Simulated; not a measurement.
# Cr4Si4Tb4, PBE: a self-consistent calculation at fixed positions

Program: an electronic-structure code (development build), plane waves with its own PAW datasets. The cell is disordered. It was generated, and needn't be a real material.

## Input

Lengths are in Å, energies in eV and positions fractional. Keys for the starting density, mixing and convergence are left out.

```yaml
crystal:
  lattice:
    - [5.540706, 0.481867, 0.416298]
    - [-0.154964, 6.994172, -1.521536]
    - [0.720118, -0.046236, 6.995243]
  atoms:
    - { symbol: Cr, position: [0.690301, 0.473164, 0.829079] }
    - { symbol: Cr, position: [0.841869, 0.888995, 0.604048] }
    - { symbol: Cr, position: [0.236055, 0.605817, 0.783721] }
    - { symbol: Cr, position: [0.039136, 0.219686, 0.596959] }
    - { symbol: Si, position: [0.356178, 0.850026, 0.544611] }
    - { symbol: Si, position: [0.869041, 0.501614, 0.478546] }
    - { symbol: Si, position: [0.778706, 0.35516, 0.140909] }
    - { symbol: Si, position: [0.55383, 0.822584, 0.8856] }
    - { symbol: Tb, position: [0.104393, 0.035598, 0.934328] }
    - { symbol: Tb, position: [0.569223, 0.190029, 0.453075] }
    - { symbol: Tb, position: [0.276275, 0.455039, 0.160514] }
    - { symbol: Tb, position: [0.788659, 0.75359, 0.18656] }
kpoints:
  mp_grid: { grid: [4, 3, 3], shift: [0.5, 0.5, 0.5] }
magnetization:
  spin_polarized: false
scf:
  occupations: { method: fermi_dirac }
  lower_state_search: "off"
hamiltonian:
  pseudopotentials: { kind: paw }
  xc: pbe
basis:
  ecutwfc: 420
```

## Result

- Free energy: -55803.8748 eV per cell, -4650.3229 eV per atom (its zero depends on the PAW datasets)
- Energy extrapolated to zero smearing: -55802.2375 eV per cell
- Valence electrons: 148
- k-points at the start of the run: 18
- Spin: not polarised

Electrons near each atom are the smooth valence density's integral over a sphere (radii in Å: Cr 1.40, Si 1.40, Tb 1.40). The spheres may overlap, only waves up to 11 Å⁻¹ are summed, and the values aren't ionic charges.

| Atom | Electrons |
|---|---|
| Cr 1 | 13.26 |
| Cr 2 | 13.18 |
| Cr 3 | 13.03 |
| Cr 4 | 13.13 |
| Si 5 | 3.14 |
| Si 6 | 3.34 |
| Si 7 | 3.45 |
| Si 8 | 3.38 |
| Tb 9 | 16.99 |
| Tb 10 | 16.97 |
| Tb 11 | 16.94 |
| Tb 12 | 17.00 |

Long-wave Fourier components of the smooth valence density, as its integral over the cell times exp(-iG·r), in electrons:

| h k l | d, Å | Re | Im |
|---|---|---|---|
| 0 1 0 | 6.956 | -5.52 | -2.96 |
| 0 0 1 | 6.734 | 1.20 | 11.1 |
| 0 1 -1 | 5.521 | -16.2 | 10.2 |
| 1 0 0 | 5.469 | 12.5 | 6.87 |
| 1 0 1 | 4.707 | 12.3 | -4.65 |
| 1 1 0 | 4.499 | 3.58 | 14.3 |
| 0 1 1 | 4.359 | -13.7 | 22.2 |
| 1 -1 0 | 4.124 | 26.9 | 4.19 |
| 1 -1 1 | 4.063 | 18.3 | -7.53 |
| 1 0 -1 | 3.897 | 0.40 | -28.0 |
| 1 1 1 | 3.752 | 28.7 | 9.60 |
| 1 1 -1 | 3.729 | -14.5 | -39.4 |
| 0 2 0 | 3.478 | 4.42 | -2.97 |
| 0 2 -1 | 3.432 | 20.9 | -13.5 |

This state isn't known to be the ground state.
